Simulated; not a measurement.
# F2O2KBi, a composed functional: a self-consistent calculation at fixed positions

Program: an electronic-structure code (development build), plane waves with its own PAW datasets. The cell is a known structure type with other elements put in, at an estimated volume, with no exact symmetry. It was generated, and needn't be a real material.

## Input

Lengths are in Å, energies in eV and positions fractional. Keys for the starting density, mixing and convergence are left out.

```yaml
crystal:
  lattice:
    - [1.376022, -4.08460691, 0.05556311]
    - [-0.02403392, 2.30298186, -3.73595879]
    - [5.69063478, 4.07069264, -0.01874954]
  atoms:
    - { symbol: F, position: [0.336679, 0.692782, 0.075861] }
    - { symbol: F, position: [0.628974, 0.403937, 0.938284] }
    - { symbol: O, position: [0.085658, 0.89293, 0.308025] }
    - { symbol: O, position: [0.919662, 0.111035, 0.688236] }
    - { symbol: K, position: [0.503956, 0.458328, 0.512278] }
    - { symbol: Bi, position: [0.044543, 0.036968, 0.984905] }
kpoints:
  mp_grid: { grid: [5, 5, 3], shift: [0.0, 0.5, 0.0] }
magnetization:
  spin_polarized: false
scf:
  occupations: { method: fermi_dirac }
  lower_state_search: "off"
hamiltonian:
  pseudopotentials: { kind: paw }
  xc: { exchange: b88, correlation: lyp }
basis:
  ecutwfc: 420
```

## Result

- Free energy: -16727.5039 eV per cell, -2787.9173 eV per atom (its zero depends on the PAW datasets)
- Energy extrapolated to zero smearing: -16727.4926 eV per cell
- Valence electrons: 50
- k-points at the start of the run: 38
- Spin: not polarised

Electrons near each atom are the smooth valence density's integral over a sphere (radii in Å: F 0.96, O 0.95, K 1.40, Bi 1.40). The spheres may overlap, only waves up to 11 Å⁻¹ are summed, and the values aren't ionic charges.

| Atom | Electrons |
|---|---|
| F 1 | 6.66 |
| F 2 | 6.69 |
| O 3 | 5.43 |
| O 4 | 5.56 |
| K 5 | 7.86 |
| Bi 6 | 12.73 |

Long-wave Fourier components of the smooth valence density, as its integral over the cell times exp(-iG·r), in electrons:

| h k l | d, Å | Re | Im |
|---|---|---|---|
| 0 0 1 | 6.574 | 12.7 | 1.13 |
| 0 1 0 | 3.708 | 3.96 | -1.60 |
| 1 -1 -1 | 3.697 | 3.88 | -3.58 |
| 1 0 0 | 3.656 | 4.31 | -3.29 |
| 1 -1 0 | 3.551 | 15.4 | -3.21 |
| 0 1 1 | 3.525 | 15.0 | 0.79 |
| 1 0 -1 | 3.449 | 12.8 | -3.35 |
| 0 0 2 | 3.287 | 14.0 | -0.11 |
| 0 1 -1 | 2.998 | -5.11 | 1.92 |
| 1 0 1 | 2.990 | -3.98 | -2.51 |
| 1 -1 -2 | 2.971 | -4.14 | -6.99 |
| 1 -1 1 | 2.755 | -4.00 | 2.65 |
| 0 1 2 | 2.727 | -4.01 | -1.67 |
| 1 0 -2 | 2.677 | -4.31 | -2.93 |

This state isn't known to be the ground state.
